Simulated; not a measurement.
# In2Eu6, r2SCAN: a self-consistent calculation at fixed positions

Program: an electronic-structure code (development build), plane waves with its own PAW datasets. The cell is a known structure type with other elements put in, then strained and with its atoms displaced. It was generated, and needn't be a real material.

## Input

Lengths are in Å, energies in eV and positions fractional. Keys for the starting density, mixing and convergence are left out.

```yaml
crystal:
  lattice:
    - [5.912398, 0.070141, 0.066654]
    - [-2.895455, 5.084994, -0.062257]
    - [0.118125, -0.059201, 10.643894]
  atoms:
    - { symbol: In, position: [0.334991, 0.663216, 0.254468] }
    - { symbol: In, position: [0.66678, 0.351471, 0.756248] }
    - { symbol: Eu, position: [0.998406, 0.99635, 0.246416] }
    - { symbol: Eu, position: [0.009806, 0.001015, 0.747607] }
    - { symbol: Eu, position: [0.333607, 0.672258, 0.575859] }
    - { symbol: Eu, position: [0.655626, 0.334571, 0.081589] }
    - { symbol: Eu, position: [0.359776, 0.673447, 0.917559] }
    - { symbol: Eu, position: [0.658013, 0.343304, 0.420004] }
kpoints:
  mp_grid: { grid: [4, 4, 2], shift: [0.0, 0.5, 0.5] }
magnetization:
  spin_polarized: false
scf:
  occupations: { method: fermi_dirac }
  lower_state_search: standard
hamiltonian:
  pseudopotentials: { kind: paw }
  xc: r2scan
basis:
  ecutwfc: 500
```

## Result

- Free energy: -63860.8767 eV per cell, -7982.6096 eV per atom (its zero depends on the PAW datasets)
- Energy extrapolated to zero smearing: -63860.4043 eV per cell
- Valence electrons: 128
- k-points at the start of the run: 16
- Spin: not polarised

Electrons near each atom are the smooth valence density's integral over a sphere (radii in Å: In 1.40, Eu 1.40). The spheres may overlap, only waves up to 11 Å⁻¹ are summed, and the values aren't ionic charges.

| Atom | Electrons |
|---|---|
| In 1 | 11.44 |
| In 2 | 11.43 |
| Eu 3 | 14.64 |
| Eu 4 | 14.64 |
| Eu 5 | 14.66 |
| Eu 6 | 14.66 |
| Eu 7 | 14.65 |
| Eu 8 | 14.65 |

Long-wave Fourier components of the smooth valence density, as its integral over the cell times exp(-iG·r), in electrons:

| h k l | d, Å | Re | Im |
|---|---|---|---|
| 0 0 1 | 10.641 | -0.14 | -0.30 |
| 0 0 2 | 5.321 | -19.6 | 0.92 |
| 1 0 0 | 5.172 | -14.0 | -0.23 |
| 0 1 0 | 5.119 | -11.7 | 1.78 |
| 1 -1 0 | 5.066 | -5.72 | -1.98 |
| 1 0 1 | 4.677 | 2.24 | 1.72 |
| 0 1 -1 | 4.634 | 4.85 | -1.16 |
| 1 0 -1 | 4.627 | -5.12 | 1.75 |
| 1 -1 1 | 4.619 | -1.91 | 0.52 |
| 0 1 1 | 4.592 | -3.33 | -0.88 |
| 1 -1 -1 | 4.530 | 4.61 | -0.08 |
| 1 0 2 | 3.735 | -27.5 | -2.46 |
| 1 -1 2 | 3.716 | -26.0 | 1.23 |
| 0 1 -2 | 3.710 | -23.6 | 2.19 |

This state isn't known to be the ground state.
